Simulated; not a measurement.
# K4P4Na2In2, PBE: a self-consistent calculation at fixed positions

Program: an electronic-structure code (development build), plane waves with its own PAW datasets. The cell is a slab in vacuum. It was generated, and needn't be a real material.

## Input

Lengths are in Å, energies in eV and positions fractional. Keys for the starting density, mixing and convergence are left out.

```yaml
crystal:
  lattice:
    - [20.677666, 0.0, 0.0]
    - [0.127131, 6.628407, 0.0]
    - [0.0, 0.0, 19.69523566]
  atoms:
    - { symbol: K, position: [0.709284, 0.732878, 0.47297586] }
    - { symbol: K, position: [0.896503, 0.767788, 0.52978888] }
    - { symbol: K, position: [0.396899, 0.751227, 0.529081] }
    - { symbol: K, position: [0.209157, 0.756014, 0.47021112] }
    - { symbol: P, position: [0.442811, 0.222657, 0.48389822] }
    - { symbol: P, position: [0.165589, 0.296474, 0.5107177] }
    - { symbol: P, position: [0.661689, 0.219271, 0.51186438] }
    - { symbol: P, position: [0.943151, 0.281157, 0.48793434] }
    - { symbol: Na, position: [0.053499, 0.013349, 0.49364286] }
    - { symbol: Na, position: [0.554143, 0.507543, 0.49814209] }
    - { symbol: In, position: [0.549185, 0.998502, 0.50255181] }
    - { symbol: In, position: [0.052212, 0.507507, 0.50585573] }
kpoints:
  mp_grid: { grid: [1, 3, 1], shift: [0.5, 0.0, 0.0] }
magnetization:
  spin_polarized: false
scf:
  occupations: { method: fermi_dirac }
hamiltonian:
  pseudopotentials: { kind: paw }
  xc: pbe
basis:
  ecutwfc: 420
```

## Result

- Free energy: -23338.4193 eV per cell, -1944.8683 eV per atom (its zero depends on the PAW datasets)
- Energy extrapolated to zero smearing: -23338.1393 eV per cell
- Valence electrons: 100
- k-points at the start of the run: 2
- Spin: not polarised

Electrons near each atom are the smooth valence density's integral over a sphere (radii in Å: K 1.40, P 1.39, Na 1.40, In 1.40). The spheres may overlap, only waves up to 11 Å⁻¹ are summed, and the values aren't ionic charges.

| Atom | Electrons |
|---|---|
| K 1 | 7.79 |
| K 2 | 7.79 |
| K 3 | 7.79 |
| K 4 | 7.79 |
| P 5 | 4.09 |
| P 6 | 4.08 |
| P 7 | 4.06 |
| P 8 | 4.07 |
| Na 9 | 8.25 |
| Na 10 | 8.25 |
| In 11 | 11.36 |
| In 12 | 11.35 |

Long-wave Fourier components of the smooth valence density, as its integral over the cell times exp(-iG·r), in electrons:

| h k l | d, Å | Re | Im |
|---|---|---|---|
| 1 0 0 | 20.674 | -0.17 | -0.25 |
| 0 0 1 | 19.695 | -97.6 | 0.15 |
| 1 0 1 | 14.260 | -0.05 | 0.32 |
| 1 0 -1 | 14.260 | 0.41 | 0.12 |
| 2 0 0 | 10.337 | 26.2 | -19.9 |
| 0 0 2 | 9.848 | 91.1 | -0.28 |
| 2 0 1 | 9.153 | -28.8 | 22.2 |
| 2 0 -1 | 9.153 | -23.1 | 17.4 |
| 1 0 2 | 8.890 | 0.22 | -0.31 |
| 1 0 -2 | 8.890 | -0.62 | 0.05 |
| 2 0 2 | 7.130 | 30.7 | -24.0 |
| 2 0 -2 | 7.130 | 19.8 | -14.7 |
| 3 0 0 | 6.891 | -0.51 | -0.03 |
| 0 1 0 | 6.628 | -0.17 | 12.8 |

This state isn't known to be the ground state.
